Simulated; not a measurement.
# C3O3N2H6, r2SCAN: a self-consistent calculation at fixed positions

Program: an electronic-structure code (development build), plane waves with its own PAW datasets. The system is an isolated atom, molecule or cluster in a periodic box.

## Input

Lengths are in Å, energies in eV and positions fractional. Keys for the starting density, mixing and convergence are left out.

```yaml
crystal:
  lattice:
    - [14.35165, 0.0, 0.0]
    - [0.0, 11.285436, 0.0]
    - [0.0, 0.0, 13.994763]
  atoms:
    - { symbol: C, position: [0.630232583, 0.463161323, 0.488091484] }
    - { symbol: O, position: [0.603890064, 0.419063008, 0.571757286] }
    - { symbol: C, position: [0.521015551, 0.49887687, 0.599992596] }
    - { symbol: "N", position: [0.440015271, 0.461561495, 0.52821391] }
    - { symbol: "N", position: [0.451092844, 0.508033687, 0.442318295] }
    - { symbol: C, position: [0.551140171, 0.458216806, 0.413121807] }
    - { symbol: O, position: [0.566175903, 0.463217925, 0.326512173] }
    - { symbol: O, position: [0.368088714, 0.507307177, 0.56947912] }
    - { symbol: H, position: [0.662702924, 0.549393657, 0.487926718] }
    - { symbol: H, position: [0.681607307, 0.404898872, 0.457443663] }
    - { symbol: H, position: [0.531043657, 0.58474655, 0.59614752] }
    - { symbol: H, position: [0.501294622, 0.458726324, 0.673487827] }
    - { symbol: H, position: [0.46987933, 0.595101128, 0.45039563] }
    - { symbol: H, position: [0.318392693, 0.469309034, 0.547101176] }
kpoints:
  mp_grid: { grid: [1, 1, 1], shift: [0.0, 0.0, 0.0] }
magnetization:
  spin_polarized: false
scf:
  occupations: { method: fermi_dirac, width: 0.0919 }
  lower_state_search: "off"
hamiltonian:
  pseudopotentials: { kind: paw }
  xc: r2scan
basis:
  ecutwfc: 500
```

## Result

- Free energy: -3318.3315 eV per cell, -237.0237 eV per atom (its zero depends on the PAW datasets)
- Energy extrapolated to zero smearing: -3318.3315 eV per cell
- Valence electrons: 46
- k-points at the start of the run: 1
- Spin: not polarised

Electrons near each atom are the smooth valence density's integral over a sphere (radii in Å: C 1.06, O 0.95, N 1.02, H 0.66). The spheres may overlap, only waves up to 11 Å⁻¹ are summed, and the values aren't ionic charges.

| Atom | Electrons |
|---|---|
| C 1 | 5.09 |
| O 2 | 5.98 |
| C 3 | 4.49 |
| N 4 | 6.01 |
| N 5 | 5.61 |
| C 6 | 4.89 |
| O 7 | 5.91 |
| O 8 | 6.26 |
| H 9 | 0.90 |
| H 10 | 0.91 |
| H 11 | 1.03 |
| H 12 | 0.80 |
| H 13 | 0.97 |
| H 14 | 1.29 |

Long-wave Fourier components of the smooth valence density, as its integral over the cell times exp(-iG·r), in electrons:

| h k l | d, Å | Re | Im |
|---|---|---|---|
| 1 0 0 | 14.352 | -37.8 | 3.74 |
| 0 0 1 | 13.995 | -38.0 | -0.12 |
| 0 1 0 | 11.285 | -42.7 | -6.52 |
| 1 0 1 | 10.020 | 33.9 | -1.42 |
| 1 0 -1 | 10.020 | 27.8 | -3.00 |
| 1 1 0 | 8.871 | 38.4 | 2.31 |
| 1 -1 0 | 8.871 | 31.9 | -8.06 |
| 0 1 1 | 8.785 | 35.0 | 5.49 |
| 0 1 -1 | 8.785 | 35.5 | 4.91 |
| 1 1 1 | 7.493 | -34.0 | -3.57 |
| 1 1 -1 | 7.493 | -28.5 | -1.51 |
| 1 -1 1 | 7.493 | -29.4 | 4.76 |
| 1 -1 -1 | 7.493 | -22.7 | 6.34 |
| 2 0 0 | 7.176 | 19.1 | -5.58 |

This state isn't known to be the ground state.
